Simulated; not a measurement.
# O5MnTlK2, PBEsol: a self-consistent calculation at fixed positions

Program: an electronic-structure code (development build), plane waves with its own PAW datasets. The cell is a known structure type with other elements put in, at an estimated volume. It was generated, and needn't be a real material.

## Input

Lengths are in Å, energies in eV and positions fractional. Keys for the starting density, mixing and convergence are left out.

```yaml
crystal:
  lattice:
    - [3.90959472, 0.0, 0.0]
    - [0.0, 3.90959472, 0.0]
    - [0.0, 0.0, 9.68767074]
  atoms:
    - { symbol: O, position: [0.5, 0.5, 0.0] }
    - { symbol: Mn, position: [0.0, 0.0, 0.5] }
    - { symbol: O, position: [0.5, 0.0, 0.5] }
    - { symbol: O, position: [0.0, 0.5, 0.5] }
    - { symbol: Tl, position: [0.0, 0.0, 0.0] }
    - { symbol: O, position: [0.0, 0.0, 0.3] }
    - { symbol: O, position: [0.0, 0.0, 0.7] }
    - { symbol: K, position: [0.5, 0.5, 0.308] }
    - { symbol: K, position: [0.5, 0.5, 0.692] }
kpoints:
  mp_grid: { grid: [5, 5, 2], shift: [0.0, 0.0, 0.5] }
magnetization:
  spin_polarized: false
scf:
  occupations: { method: gaussian, width: 0.116 }
  lower_state_search: "off"
hamiltonian:
  pseudopotentials: { kind: paw }
  xc: pbesol
basis:
  ecutwfc: 420
```

## Result

- Free energy: -20996.5228 eV per cell, -2332.9470 eV per atom (its zero depends on the PAW datasets)
- Energy extrapolated to zero smearing: -20996.5022 eV per cell
- Valence electrons: 76
- k-points at the start of the run: 6
- Spin: not polarised

Electrons near each atom are the smooth valence density's integral over a sphere (radii in Å: O 0.95, Mn 1.40, Tl 1.40, K 1.40). The spheres may overlap, only waves up to 11 Å⁻¹ are summed, and the values aren't ionic charges.

| Atom | Electrons |
|---|---|
| O 1 | 5.31 |
| Mn 2 | 15.34 |
| O 3 | 5.55 |
| O 4 | 5.55 |
| Tl 5 | 11.00 |
| O 6 | 5.44 |
| O 7 | 5.44 |
| K 8 | 7.91 |
| K 9 | 7.91 |

Long-wave Fourier components of the smooth valence density, as its integral over the cell times exp(-iG·r), in electrons:

| h k l | d, Å | Re | Im |
|---|---|---|---|
| 0 0 1 | 9.688 | -17.7 | 0.00 |
| 0 0 2 | 4.844 | 19.4 | 0.00 |
| 0 1 0 | 3.910 | 12.8 | 0.00 |
| 1 0 0 | 3.910 | 12.8 | 0.00 |
| 0 1 1 | 3.626 | -6.83 | 0.00 |
| 0 1 -1 | 3.626 | -6.83 | 0.00 |
| 1 0 1 | 3.626 | -6.83 | 0.00 |
| 1 0 -1 | 3.626 | -6.83 | 0.00 |
| 0 0 3 | 3.229 | 9.39 | 0.00 |
| 0 1 2 | 3.042 | 13.1 | 0.00 |
| 0 1 -2 | 3.042 | 13.1 | 0.00 |
| 1 0 2 | 3.042 | 13.1 | 0.00 |
| 1 0 -2 | 3.042 | 13.1 | 0.00 |
| 1 1 0 | 2.764 | 29.5 | 0.00 |

This state isn't known to be the ground state.
